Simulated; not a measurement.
# Hf2Ce2O4, a composed functional: a self-consistent calculation at fixed positions

Program: an electronic-structure code (development build), plane waves with its own PAW datasets. The cell is a known structure type with other elements put in, at an estimated volume. It was generated, and needn't be a real material.

## Input

Lengths are in Å, energies in eV and positions fractional. Keys for the starting density, mixing and convergence are left out.

```yaml
crystal:
  lattice:
    - [3.657352, 0.0, 0.0]
    - [-1.828676, 3.167362, 0.0]
    - [0.0, 0.0, 12.880474]
  atoms:
    - { symbol: Hf, position: [0.3333, 0.6667, 0.25] }
    - { symbol: Hf, position: [0.6666, 0.3333, 0.75] }
    - { symbol: Ce, position: [0.0, 0.0, 0.0] }
    - { symbol: Ce, position: [0.0, 0.0, 0.5] }
    - { symbol: O, position: [0.3333, 0.6667, 0.09] }
    - { symbol: O, position: [0.6666, 0.3333, 0.59] }
    - { symbol: O, position: [0.3333, 0.6667, 0.41] }
    - { symbol: O, position: [0.6667, 0.3334, 0.91] }
kpoints:
  mp_grid: { grid: [6, 6, 2], shift: [0.0, 0.0, 0.0] }
magnetization:
  spin_polarized: false
scf:
  occupations: { method: gaussian, width: 0.173 }
  lower_state_search: "off"
hamiltonian:
  pseudopotentials: { kind: paw }
  xc: { exchange: { slater: 0.19, rpbe: 0.81 }, correlation: pbesol }
basis:
  ecutwfc: 420
```

## Result

- Free energy: -46738.5853 eV per cell, -5842.3232 eV per atom (its zero depends on the PAW datasets)
- Energy extrapolated to zero smearing: -46738.4681 eV per cell
- Valence electrons: 100
- k-points at the start of the run: 40
- Spin: not polarised

Electrons near each atom are the smooth valence density's integral over a sphere (radii in Å: Hf 1.40, Ce 1.40, O 0.95). The spheres may overlap, only waves up to 11 Å⁻¹ are summed, and the values aren't ionic charges.

| Atom | Electrons |
|---|---|
| Hf 1 | 23.91 |
| Hf 2 | 23.91 |
| Ce 3 | 9.42 |
| Ce 4 | 9.42 |
| O 5 | 5.72 |
| O 6 | 5.72 |
| O 7 | 5.72 |
| O 8 | 5.72 |

Long-wave Fourier components of the smooth valence density, as its integral over the cell times exp(-iG·r), in electrons:

| h k l | d, Å | Re | Im |
|---|---|---|---|
| 0 0 2 | 6.440 | -18.4 | 0.00 |
| 0 0 4 | 3.220 | 34.9 | 0.00 |
| 0 1 0 | 3.167 | -17.0 | 0.00 |
| 1 0 0 | 3.167 | -17.0 | -0.01 |
| 1 -1 0 | 3.167 | -17.0 | -0.01 |
| 0 1 1 | 3.076 | 38.8 | 0.00 |
| 0 1 -1 | 3.076 | -38.8 | 0.00 |
| 1 0 1 | 3.076 | -38.8 | -0.01 |
| 1 0 -1 | 3.076 | 38.8 | 0.01 |
| 1 -1 1 | 3.076 | 38.8 | 0.01 |
| 1 -1 -1 | 3.076 | -38.8 | -0.01 |
| 0 1 2 | 2.842 | 21.3 | 0.00 |
| 0 1 -2 | 2.842 | 21.3 | 0.00 |
| 1 0 2 | 2.842 | 21.4 | 0.01 |

This state isn't known to be the ground state.
